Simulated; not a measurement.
# Mg16Ca7, PBE: a self-consistent calculation at fixed positions

Program: an electronic-structure code (development build), plane waves with its own PAW datasets. The cell is a crystal's, with a point defect. It was generated, and needn't be a real material.

## Input

Lengths are in Å, energies in eV and positions fractional. Keys for the starting density, mixing and convergence are left out.

```yaml
crystal:
  lattice:
    - [9.11259, 5.263033, 0.006889]
    - [-3.041286, 5.269539, -0.0027]
    - [0.007778, -0.000567, 9.886797]
  atoms:
    - { symbol: Mg, position: [0.001401, 0.975711, 0.004931] }
    - { symbol: Mg, position: [0.505156, 0.529166, 0.012103] }
    - { symbol: Mg, position: [0.015896, 0.96361, 0.555984] }
    - { symbol: Mg, position: [0.50344, 0.556533, 0.50634] }
    - { symbol: Mg, position: [0.393602, 0.19867, 0.239304] }
    - { symbol: Mg, position: [0.944663, 0.813981, 0.229829] }
    - { symbol: Mg, position: [0.073294, 0.754102, 0.807926] }
    - { symbol: Mg, position: [0.607455, 0.266417, 0.752479] }
    - { symbol: Mg, position: [0.155355, 0.044588, 0.199952] }
    - { symbol: Mg, position: [0.688731, 0.547715, 0.26548] }
    - { symbol: Mg, position: [0.101576, 0.263375, 0.778846] }
    - { symbol: Mg, position: [0.571868, 0.735718, 0.759987] }
    - { symbol: Mg, position: [0.431025, 0.801847, 0.287555] }
    - { symbol: Mg, position: [0.894515, 0.302895, 0.222932] }
    - { symbol: Mg, position: [0.322602, 0.539415, 0.718437] }
    - { symbol: Mg, position: [0.813575, 0.955444, 0.769635] }
    - { symbol: Ca, position: [0.19675, 0.504094, 0.026022] }
    - { symbol: Ca, position: [0.657217, 0.987648, 0.085547] }
    - { symbol: Ca, position: [0.328923, 0.933008, 0.540595] }
    - { symbol: Ca, position: [0.834634, 0.504439, 0.574066] }
    - { symbol: Ca, position: [0.162305, 0.459259, 0.472547] }
    - { symbol: Ca, position: [0.668388, 0.018096, 0.441418] }
    - { symbol: Ca, position: [0.805365, 0.5307, 0.922721] }
kpoints:
  mp_grid: { grid: [2, 3, 2], shift: [0.5, 0.5, 0.5] }
magnetization:
  spin_polarized: false
scf:
  occupations: { method: cold, width: 0.0284 }
  lower_state_search: "off"
hamiltonian:
  pseudopotentials: { kind: paw }
  xc: pbe
basis:
  ecutwfc: 420
```

## Result

- Free energy: -43494.5085 eV per cell, -1891.0656 eV per atom (its zero depends on the PAW datasets)
- Energy extrapolated to zero smearing: -43494.5085 eV per cell
- Valence electrons: 230
- k-points at the start of the run: 6
- Spin: not polarised

Electrons near each atom are the smooth valence density's integral over a sphere (radii in Å: Mg 1.40, Ca 1.40). The spheres may overlap, only waves up to 11 Å⁻¹ are summed, and the values aren't ionic charges.

| Atom | Electrons |
|---|---|
| Mg 1 | 9.15 |
| Mg 2 | 8.89 |
| Mg 3 | 8.88 |
| Mg 4 | 9.02 |
| Mg 5 | 8.95 |
| Mg 6 | 8.98 |
| Mg 7 | 9.05 |
| Mg 8 | 8.90 |
| Mg 9 | 9.00 |
| Mg 10 | 8.96 |
| Mg 11 | 8.93 |
| Mg 12 | 8.99 |
| Mg 13 | 9.06 |
| Mg 14 | 8.90 |
| Mg 15 | 8.99 |
| Mg 16 | 8.98 |
| Ca 17 | 8.41 |
| Ca 18 | 8.40 |
| Ca 19 | 8.48 |
| Ca 20 | 8.40 |
| Ca 21 | 8.39 |
| Ca 22 | 8.40 |
| Ca 23 | 8.46 |

Long-wave Fourier components of the smooth valence density, as its integral over the cell times exp(-iG·r), in electrons:

| h k l | d, Å | Re | Im |
|---|---|---|---|
| 1 0 0 | 10.523 | 3.47 | 7.84 |
| 0 0 1 | 9.887 | -0.73 | 2.27 |
| 1 0 1 | 7.210 | 10.8 | 12.0 |
| 1 0 -1 | 7.201 | 13.7 | 0.90 |
| 0 1 0 | 6.084 | -4.23 | 15.9 |
| 1 1 0 | 5.268 | 17.3 | -3.55 |
| 1 -1 0 | 5.266 | 24.6 | 7.71 |
| 2 0 0 | 5.262 | 14.0 | -12.6 |
| 0 1 -1 | 5.184 | 4.98 | 11.9 |
| 0 1 1 | 5.180 | -8.50 | -16.9 |
| 0 0 2 | 4.943 | -23.7 | -9.74 |
| 1 -1 1 | 4.651 | -1.24 | 1.32 |
| 1 1 -1 | 4.649 | 20.7 | -0.13 |
| 1 1 1 | 4.649 | -14.3 | 20.9 |

This state isn't known to be the ground state.
